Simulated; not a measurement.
# PbCu6O8H, RPBE: a self-consistent calculation at fixed positions

Program: an electronic-structure code (development build), plane waves with its own PAW datasets. The cell is a crystal's, with a point defect. It was generated, and needn't be a real material.

## Input

Lengths are in Å, energies in eV and positions fractional. Keys for the starting density, mixing and convergence are left out.

```yaml
crystal:
  lattice:
    - [-0.007389, 4.564904, 4.770029]
    - [4.727463, 0.111446, 4.651194]
    - [4.921928, 4.640533, -0.083018]
  atoms:
    - { symbol: Pb, position: [0.98805, 0.021224, 0.008129] }
    - { symbol: Cu, position: [0.525837, 0.008971, 0.988848] }
    - { symbol: Cu, position: [0.514159, 0.020856, 0.483773] }
    - { symbol: Cu, position: [0.993856, 0.497439, 0.504393] }
    - { symbol: Cu, position: [0.988937, 0.489067, 0.012124] }
    - { symbol: Cu, position: [0.514353, 0.479786, 0.0159] }
    - { symbol: Cu, position: [0.975412, 0.011196, 0.519039] }
    - { symbol: O, position: [0.147006, 0.175002, 0.137893] }
    - { symbol: O, position: [0.436066, 0.847551, 0.874653] }
    - { symbol: O, position: [0.182592, 0.13479, 0.552148] }
    - { symbol: O, position: [0.876424, 0.418252, 0.841783] }
    - { symbol: O, position: [0.572211, 0.155957, 0.153615] }
    - { symbol: O, position: [0.857448, 0.857713, 0.854044] }
    - { symbol: O, position: [0.134976, 0.55976, 0.167769] }
    - { symbol: O, position: [0.885253, 0.83482, 0.433045] }
    - { symbol: H, position: [0.598276, 0.602596, 0.331594] }
kpoints:
  mp_grid: { grid: [4, 4, 3], shift: [0.5, 0.5, 0.5] }
magnetization:
  spin_polarized: false
scf:
  occupations: { method: fermi_dirac, width: 0.0418 }
  lower_state_search: "off"
hamiltonian:
  pseudopotentials: { kind: paw }
  xc: rpbe
basis:
  ecutwfc: 420
```

## Result

- Free energy: -56259.0416 eV per cell, -3516.1901 eV per atom (its zero depends on the PAW datasets)
- Energy extrapolated to zero smearing: -56259.0128 eV per cell
- Valence electrons: 177
- k-points at the start of the run: 24
- Spin: not polarised

Electrons near each atom are the smooth valence density's integral over a sphere (radii in Å: Pb 1.40, Cu 1.40, O 0.95, H 0.66). The spheres may overlap, only waves up to 11 Å⁻¹ are summed, and the values aren't ionic charges.

| Atom | Electrons |
|---|---|
| Pb 1 | 11.99 |
| Cu 2 | 18.83 |
| Cu 3 | 19.08 |
| Cu 4 | 19.29 |
| Cu 5 | 19.45 |
| Cu 6 | 19.19 |
| Cu 7 | 18.76 |
| O 8 | 5.68 |
| O 9 | 5.56 |
| O 10 | 5.63 |
| O 11 | 5.69 |
| O 12 | 5.76 |
| O 13 | 5.66 |
| O 14 | 5.57 |
| O 15 | 5.67 |
| H 16 | 0.52 |

Long-wave Fourier components of the smooth valence density, as the integral over the cell of the density times exp(-iG·r), in electrons:

| h k l | d, Å | Re | Im |
|---|---|---|---|
| 0 0 1 | 5.563 | 20.2 | -3.61 |
| 1 0 0 | 5.445 | 21.2 | 10.2 |
| 1 1 1 | 5.444 | 21.0 | -1.98 |
| 0 1 0 | 5.271 | 18.9 | -9.56 |
| 0 1 1 | 4.822 | -32.2 | 2.04 |
| 1 1 0 | 4.749 | -33.8 | 5.28 |
| 1 0 1 | 4.544 | -32.6 | 5.54 |
| 1 0 -1 | 3.458 | -19.2 | -1.10 |
| 1 1 2 | 3.376 | -19.5 | -5.40 |
| 1 2 1 | 3.314 | -19.0 | -1.45 |
| 2 1 1 | 3.298 | -19.3 | -3.67 |
| 0 1 -1 | 3.269 | -18.3 | -7.15 |
| 1 -1 0 | 3.243 | -20.2 | 1.38 |
| 0 1 2 | 2.954 | -3.72 | 0.05 |

This state isn't known to be the ground state.
